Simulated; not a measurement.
# S6, a composed functional: a self-consistent calculation at fixed positions

Program: an electronic-structure code (development build), plane waves with its own PAW datasets. The cell matches entry 9012361 of the Crystallography Open Database, at 1.032 times its volume per atom.

## Input

Lengths are in Å, energies in eV and positions fractional. Keys for the starting density, mixing and convergence are left out.

```yaml
crystal:
  lattice:
    - [5.440742, 3.141218, 1.423437]
    - [-5.440742, 3.141218, 1.423437]
    - [0.0, -6.282425, 1.423437]
  atoms:
    - { symbol: S, position: [0.5845, 0.351, 0.2465] }
    - { symbol: S, position: [0.2465, 0.5845, 0.351] }
    - { symbol: S, position: [0.351, 0.2465, 0.5845] }
    - { symbol: S, position: [0.4155, 0.649, 0.7535] }
    - { symbol: S, position: [0.7535, 0.4155, 0.649] }
    - { symbol: S, position: [0.649, 0.7535, 0.4155] }
kpoints:
  mp_grid: { grid: [5, 5, 5], shift: [0.5, 0.5, 0.5] }
magnetization:
  spin_polarized: false
scf:
  occupations: { method: methfessel_paxton, width: 0.0946 }
  lower_state_search: "off"
hamiltonian:
  pseudopotentials: { kind: paw }
  xc: { exchange: r2scan, correlation: pbe }
basis:
  ecutwfc: 500
```

## Result

- Free energy: -5434.6093 eV per cell, -905.7682 eV per atom (its zero depends on the PAW datasets)
- Energy extrapolated to zero smearing: -5434.6093 eV per cell
- Valence electrons: 36
- k-points at the start of the run: 23
- Spin: not polarised

Electrons near each atom are the smooth valence density's integral over a sphere (radii in Å: S 1.32). The spheres may overlap, only waves up to 11 Å⁻¹ are summed, and the values aren't ionic charges.

| Atom | Electrons |
|---|---|
| S 1 | 5.46 |
| S 2 | 5.46 |
| S 3 | 5.46 |
| S 4 | 5.46 |
| S 5 | 5.46 |
| S 6 | 5.46 |

Long-wave Fourier components of the smooth valence density, as its integral over the cell times exp(-iG·r), in electrons:

| h k l | d, Å | Re | Im |
|---|---|---|---|
| 0 1 -1 | 5.441 | 3.43 | 0.00 |
| 1 0 -1 | 5.441 | 3.43 | 0.00 |
| 1 -1 0 | 5.441 | 3.43 | 0.00 |
| 0 0 1 | 3.890 | -10.0 | 0.00 |
| 1 0 0 | 3.890 | -10.0 | 0.00 |
| 0 1 0 | 3.890 | -10.0 | 0.00 |
| 1 -1 1 | 3.164 | -1.82 | 0.00 |
| 1 1 -1 | 3.164 | -1.82 | 0.00 |
| 1 -1 -1 | 3.164 | -1.82 | 0.00 |
| 1 -2 1 | 3.141 | -6.15 | 0.00 |
| 2 -1 -1 | 3.141 | -6.15 | 0.00 |
| 1 1 -2 | 3.141 | -6.15 | 0.00 |
| 0 1 -2 | 2.735 | 9.57 | 0.00 |
| 1 0 -2 | 2.735 | 1.20 | 0.00 |

This state isn't known to be the ground state.
